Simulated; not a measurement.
# Si2SrCu2, HSE06: a self-consistent calculation at fixed positions

Program: an electronic-structure code (development build), plane waves with its own PAW datasets. The cell is a known structure type with other elements put in, then strained and with its atoms displaced. It was generated, and needn't be a real material.

## Input

Lengths are in Å, energies in eV and positions fractional. Keys for the starting density, mixing and convergence are left out.

```yaml
crystal:
  lattice:
    - [0.006216, 4.309141, 0.002048]
    - [4.308269, 0.006216, -0.002773]
    - [2.160419, 2.155331, -4.938066]
  atoms:
    - { symbol: Si, position: [0.374806, 0.311229, 0.259088] }
    - { symbol: Si, position: [0.558887, 0.622202, 0.775214] }
    - { symbol: Sr, position: [0.992904, 0.030755, 0.999209] }
    - { symbol: Cu, position: [0.710227, 0.255274, 0.486806], spin: 1.0 }
    - { symbol: Cu, position: [0.17055, 0.735083, 0.550162], spin: 1.0 }
kpoints:
  mp_grid: { grid: [3, 3, 2], shift: [0, 0, 0] }
magnetization:
  spin_polarized: true
scf:
  occupations: { method: methfessel_paxton, width: 0.2122 }
hamiltonian:
  pseudopotentials: { kind: paw }
  xc: hse06
basis:
  ecutwfc: 420
```

## Result

The hybrid ran on the mesh above. Its free energy and density were then corrected to a 5×5×4 mesh, by adding the change that a PBE run showed between the two meshes.

- Free energy: -18068.7624 eV per cell, -3613.7525 eV per atom (its zero depends on the PAW datasets)
- Valence electrons: 56
- k-points at the start of the run: 10
- Spin: collinear, with every site's spin moment under 0.01 μB

Electrons near each atom are the smooth valence density's integral over a sphere (radii in Å: Si 1.40, Sr 1.40, Cu 1.40). The spheres may overlap, only waves up to 11 Å⁻¹ are summed, and the values aren't ionic charges.

| Atom | Electrons |
|---|---|
| Si 1 | 3.40 |
| Si 2 | 3.39 |
| Sr 3 | 8.12 |
| Cu 4 | 18.63 |
| Cu 5 | 18.66 |

Long-wave Fourier components of the smooth valence density, as its integral over the cell times exp(-iG·r), in electrons:

| h k l | d, Å | Re | Im |
|---|---|---|---|
| 0 0 1 | 4.938 | -25.8 | 3.89 |
| 1 0 0 | 3.951 | 6.67 | 1.07 |
| 0 1 1 | 3.951 | -1.70 | -1.12 |
| 1 0 1 | 3.948 | 6.15 | 0.69 |
| 0 1 0 | 3.947 | 1.81 | -1.70 |
| 1 1 1 | 3.051 | -21.5 | -8.39 |
| 1 -1 0 | 3.042 | -21.1 | -8.86 |
| 0 1 2 | 2.617 | 13.1 | -2.50 |
| 1 0 -1 | 2.617 | -3.23 | -3.77 |
| 1 0 2 | 2.615 | -2.50 | -0.87 |
| 0 1 -1 | 2.614 | 11.7 | 0.61 |
| 1 1 2 | 2.596 | 30.0 | 4.09 |
| 1 1 0 | 2.595 | 28.3 | 9.96 |
| 1 -1 -1 | 2.592 | 27.7 | 12.6 |

This state isn't known to be the ground state.
